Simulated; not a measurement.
# CaPd3B, a composed functional: a self-consistent calculation at fixed positions

Program: an electronic-structure code (development build), plane waves with its own PAW datasets. The cell is a known structure type with other elements put in, then strained and with its atoms displaced. It was generated, and needn't be a real material.

## Input

Lengths are in Å, energies in eV and positions fractional. Keys for the starting density, mixing and convergence are left out.

```yaml
crystal:
  lattice:
    - [4.098496, 0.001667, -0.009131]
    - [0.001667, 4.124599, -0.000434]
    - [-0.009131, -0.000434, 4.069798]
  atoms:
    - { symbol: Ca, position: [0.997262, 0.014208, 0.002782] }
    - { symbol: Pd, position: [0.022193, 0.503175, 0.521343] }
    - { symbol: Pd, position: [0.466991, 0.983807, 0.516869] }
    - { symbol: Pd, position: [0.516915, 0.516885, 0.982827] }
    - { symbol: B, position: [0.513846, 0.489093, 0.518992] }
kpoints:
  mp_grid: { grid: [3, 3, 3], shift: [0, 0, 0] }
magnetization:
  spin_polarized: false
scf:
  occupations: { method: fermi_dirac, width: 0.0607 }
hamiltonian:
  pseudopotentials: { kind: paw }
  xc:
    exchange: pbe
    correlation: pbe
    exx: { coeff: 0.238, omega: 0.21 }
basis:
  ecutwfc: 420
```

## Result

The hybrid ran on the mesh above. Its free energy and density were then corrected to a 5×5×5 mesh, by adding the change that a PBE run showed between the two meshes.

- Free energy: -22901.3309 eV per cell, -4580.2662 eV per atom (its zero depends on the PAW datasets)
- Valence electrons: 67
- k-points at the start of the run: 14
- Spin: not polarised

Electrons near each atom are the smooth valence density's integral over a sphere (radii in Å: Ca 1.40, Pd 1.40, B 1.15). The spheres may overlap, only waves up to 11 Å⁻¹ are summed, and the values aren't ionic charges.

| Atom | Electrons |
|---|---|
| Ca 1 | 8.70 |
| Pd 2 | 17.75 |
| Pd 3 | 17.74 |
| Pd 4 | 17.79 |
| B 5 | 3.60 |

Long-wave Fourier components of the smooth valence density, as its integral over the cell times exp(-iG·r), in electrons:

| h k l | d, Å | Re | Im |
|---|---|---|---|
| 0 1 0 | 4.125 | -9.08 | 2.46 |
| 1 0 0 | 4.098 | -8.79 | -3.10 |
| 0 0 1 | 4.070 | -8.88 | 5.03 |
| 1 1 0 | 2.908 | -4.26 | -4.48 |
| 1 -1 0 | 2.906 | -4.58 | 0.53 |
| 0 1 -1 | 2.897 | -4.26 | 1.23 |
| 0 1 1 | 2.897 | -4.83 | -2.38 |
| 1 0 -1 | 2.894 | -4.94 | 6.23 |
| 1 0 1 | 2.881 | -4.29 | 3.90 |
| 1 1 -1 | 2.370 | 30.1 | 0.23 |
| 1 -1 -1 | 2.368 | 31.1 | 1.61 |
| 1 1 1 | 2.363 | 30.7 | -2.02 |
| 1 -1 1 | 2.362 | 31.0 | -0.70 |
| 0 2 0 | 2.062 | 27.1 | -0.94 |

This state isn't known to be the ground state.
